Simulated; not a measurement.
# Au5ZnSe, ωPBEh: a self-consistent calculation at fixed positions

Program: an electronic-structure code (development build), plane waves with its own PAW datasets. The cell is a known structure type with other elements put in, then strained and with its atoms displaced. It was generated, and needn't be a real material.

## Input

Lengths are in Å, energies in eV and positions fractional. Keys for the starting density, mixing and convergence are left out.

```yaml
crystal:
  lattice:
    - [4.254282, -0.012318, 0.012699]
    - [-0.012318, 4.17022, -0.07419]
    - [0.022304, -0.130303, 7.297256]
  atoms:
    - { symbol: Au, position: [0.513386, 0.01138, 0.73287] }
    - { symbol: Au, position: [0.013295, 0.493558, 0.672307] }
    - { symbol: Au, position: [0.480061, 0.993736, 0.309809] }
    - { symbol: Au, position: [0.996588, 0.485904, 0.244748] }
    - { symbol: Au, position: [0.009324, 0.040116, 0.978376] }
    - { symbol: Zn, position: [0.520245, 0.4653, 0.002776] }
    - { symbol: Se, position: [0.99596, 0.005467, 0.511933] }
kpoints:
  mp_grid: { grid: [3, 3, 2], shift: [0, 0, 0] }
magnetization:
  spin_polarized: false
scf:
  occupations: { method: fermi_dirac }
hamiltonian:
  pseudopotentials: { kind: paw }
  xc: wpbeh
basis:
  ecutwfc: 420
```

## Result

The hybrid ran on the mesh above. Its free energy and density were then corrected to a 4×4×3 mesh, by adding the change that a PBE run showed between the two meshes.

- Free energy: -74491.2532 eV per cell, -10641.6076 eV per atom (its zero depends on the PAW datasets)
- Valence electrons: 123
- k-points at the start of the run: 10
- Spin: not polarised

Electrons near each atom are the smooth valence density's integral over a sphere (radii in Å: Au 1.40, Zn 1.40, Se 1.40). The spheres may overlap, only waves up to 11 Å⁻¹ are summed, and the values aren't ionic charges.

| Atom | Electrons |
|---|---|
| Au 1 | 17.95 |
| Au 2 | 18.05 |
| Au 3 | 17.87 |
| Au 4 | 17.87 |
| Au 5 | 17.86 |
| Zn 6 | 11.08 |
| Se 7 | 15.50 |

Long-wave Fourier components of the smooth valence density, as its integral over the cell times exp(-iG·r), in electrons:

| h k l | d, Å | Re | Im |
|---|---|---|---|
| 0 0 1 | 7.294 | -2.19 | 2.33 |
| 1 0 0 | 4.254 | 18.0 | -0.81 |
| 0 1 0 | 4.168 | 17.4 | -8.58 |
| 1 0 1 | 3.684 | -8.56 | 1.48 |
| 0 1 -1 | 3.676 | -9.75 | -10.1 |
| 1 0 -1 | 3.665 | -5.91 | 0.77 |
| 0 0 2 | 3.647 | -10.1 | -4.26 |
| 0 1 1 | 3.565 | -7.27 | 0.36 |
| 1 -1 0 | 2.986 | -16.5 | 1.42 |
| 1 1 0 | 2.969 | -16.0 | -3.78 |
| 0 1 -2 | 2.794 | 11.2 | -19.7 |
| 1 -1 1 | 2.792 | 16.0 | 1.13 |
| 1 0 2 | 2.777 | 14.9 | -12.2 |
| 1 1 -1 | 2.770 | 22.3 | -4.78 |

This state isn't known to be the ground state.
